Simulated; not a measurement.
# Ag3Ge3Yb3, PBE: a self-consistent calculation at fixed positions

Program: an electronic-structure code (development build), plane waves with its own PAW datasets. The cell is a known structure type with other elements put in, then strained and with its atoms displaced. It was generated, and needn't be a real material.

## Input

Lengths are in Å, energies in eV and positions fractional. Keys for the starting density, mixing and convergence are left out.

```yaml
crystal:
  lattice:
    - [2.270858, 3.94601, 0.008444]
    - [-2.308733, 3.967877, 0.129236]
    - [-0.274076, 0.180362, 10.585289]
  atoms:
    - { symbol: Ag, position: [0.346323, 0.281676, 0.183401] }
    - { symbol: Ag, position: [0.37136, 0.27468, 0.817863] }
    - { symbol: Ge, position: [0.482555, 0.243069, 0.455731] }
    - { symbol: Yb, position: [0.947594, 0.97554, 0.327779] }
    - { symbol: Yb, position: [0.946892, 0.991987, 0.645432] }
    - { symbol: Yb, position: [0.938598, 0.096642, 0.991649] }
    - { symbol: Ag, position: [0.608885, 0.727626, 0.484208] }
    - { symbol: Ge, position: [0.72439, 0.624754, 0.10573] }
    - { symbol: Ge, position: [0.647115, 0.734716, 0.859165] }
kpoints:
  mp_grid: { grid: [5, 5, 2], shift: [0.5, 0.5, 0.5] }
magnetization:
  spin_polarized: false
scf:
  occupations: { method: methfessel_paxton, width: 0.0942 }
  lower_state_search: "off"
hamiltonian:
  pseudopotentials: { kind: paw }
  xc: pbe
basis:
  ecutwfc: 420
```

## Result

- Free energy: -77040.9799 eV per cell, -8560.1089 eV per atom (its zero depends on the PAW datasets)
- Energy extrapolated to zero smearing: -77040.9984 eV per cell
- Valence electrons: 171
- k-points at the start of the run: 25
- Spin: not polarised

Electrons near each atom are the smooth valence density's integral over a sphere (radii in Å: Ag 1.40, Ge 1.40, Yb 1.40). The spheres may overlap, only waves up to 11 Å⁻¹ are summed, and the values aren't ionic charges.

| Atom | Electrons |
|---|---|
| Ag 1 | 18.17 |
| Ag 2 | 18.33 |
| Ge 3 | 13.60 |
| Yb 4 | 22.30 |
| Yb 5 | 22.10 |
| Yb 6 | 22.23 |
| Ag 7 | 18.45 |
| Ge 8 | 13.07 |
| Ge 9 | 13.27 |

Long-wave Fourier components of the smooth valence density, as its integral over the cell times exp(-iG·r), in electrons:

| h k l | d, Å | Re | Im |
|---|---|---|---|
| 0 0 1 | 10.570 | 1.12 | -4.38 |
| 0 0 2 | 5.285 | 8.99 | 9.32 |
| 0 1 0 | 3.974 | 37.3 | -13.8 |
| 1 1 0 | 3.955 | 9.23 | 16.0 |
| 1 0 0 | 3.946 | 3.34 | 24.5 |
| 0 1 1 | 3.799 | -15.0 | -11.2 |
| 1 1 1 | 3.746 | -5.47 | -12.9 |
| 1 0 -1 | 3.731 | 7.54 | -0.55 |
| 1 0 1 | 3.664 | 5.98 | -4.84 |
| 1 1 -1 | 3.663 | -12.1 | -13.1 |
| 0 1 -1 | 3.646 | -9.02 | -18.5 |
| 0 0 3 | 3.523 | -8.92 | -4.69 |
| 0 1 2 | 3.276 | -0.02 | 15.3 |
| 1 1 2 | 3.220 | 2.45 | -30.3 |

This state isn't known to be the ground state.
